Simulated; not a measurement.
# SGd, r2SCAN0: a self-consistent calculation at fixed positions

Program: an electronic-structure code (development build), plane waves with its own PAW datasets. The cell is a known structure type with other elements put in, at an estimated volume. It was generated, and needn't be a real material.

## Input

Lengths are in Å, energies in eV and positions fractional. Keys for the starting density, mixing and convergence are left out.

```yaml
crystal:
  lattice:
    - [0.0, 2.93928, 2.93928]
    - [2.93928, 0.0, 2.93928]
    - [2.93928, 2.93928, 0.0]
  atoms:
    - { symbol: S, position: [0.5, 0.5, 0.5], spin: 0.0 }
    - { symbol: Gd, position: [0.0, 0.0, 0.0], spin: 7.0 }
kpoints:
  mp_grid: { grid: [3, 3, 3], shift: [0, 0, 0] }
magnetization:
  spin_polarized: true
scf:
  occupations: { method: fermi_dirac }
hamiltonian:
  pseudopotentials: { kind: paw }
  xc: r2scan0
basis:
  ecutwfc: 500
```

## Result

The hybrid ran on the mesh above. Its free energy and density were then corrected to a 5×5×5 mesh, by adding the change that an r2SCAN run showed between the two meshes.

- Free energy: -10254.0848 eV per cell, -5127.0424 eV per atom (its zero depends on the PAW datasets)
- Valence electrons: 24
- k-points at the start of the run: 4
- Spin: collinear
- Total spin moment of the cell: about 7.5 μB

Electrons near each atom are the smooth valence density's integral over a sphere (radii in Å: S 1.32, Gd 1.40). The spheres may overlap, only waves up to 11 Å⁻¹ are summed, and the values aren't ionic charges. The spin moments are the program's own, from other spheres that don't overlap.

| Atom | Electrons | Spin moment, μB |
|---|---|---|
| S 1 | 5.39 | -0.02 |
| Gd 2 | 15.55 | 7.23 |

Long-wave Fourier components of the smooth valence density, as its integral over the cell times exp(-iG·r), in electrons:

| h k l | d, Å | Re | Im |
|---|---|---|---|
| 0 1 0 | 3.394 | 8.17 | 0.00 |
| 1 0 0 | 3.394 | 8.17 | 0.00 |
| 1 1 1 | 3.394 | 8.17 | 0.00 |
| 0 0 1 | 3.394 | 8.17 | 0.00 |
| 0 1 1 | 2.939 | 12.7 | 0.00 |
| 1 0 1 | 2.939 | 12.7 | 0.00 |
| 1 1 0 | 2.939 | 12.7 | 0.00 |
| 1 2 1 | 2.078 | 7.81 | 0.00 |
| 2 1 1 | 2.078 | 7.81 | 0.00 |
| 0 1 -1 | 2.078 | 7.81 | 0.00 |
| 1 0 -1 | 2.078 | 7.81 | 0.00 |
| 1 1 2 | 2.078 | 7.81 | 0.00 |
| 1 -1 0 | 2.078 | 7.81 | 0.00 |
| 1 2 2 | 1.772 | 4.98 | 0.00 |

This state isn't known to be the ground state.
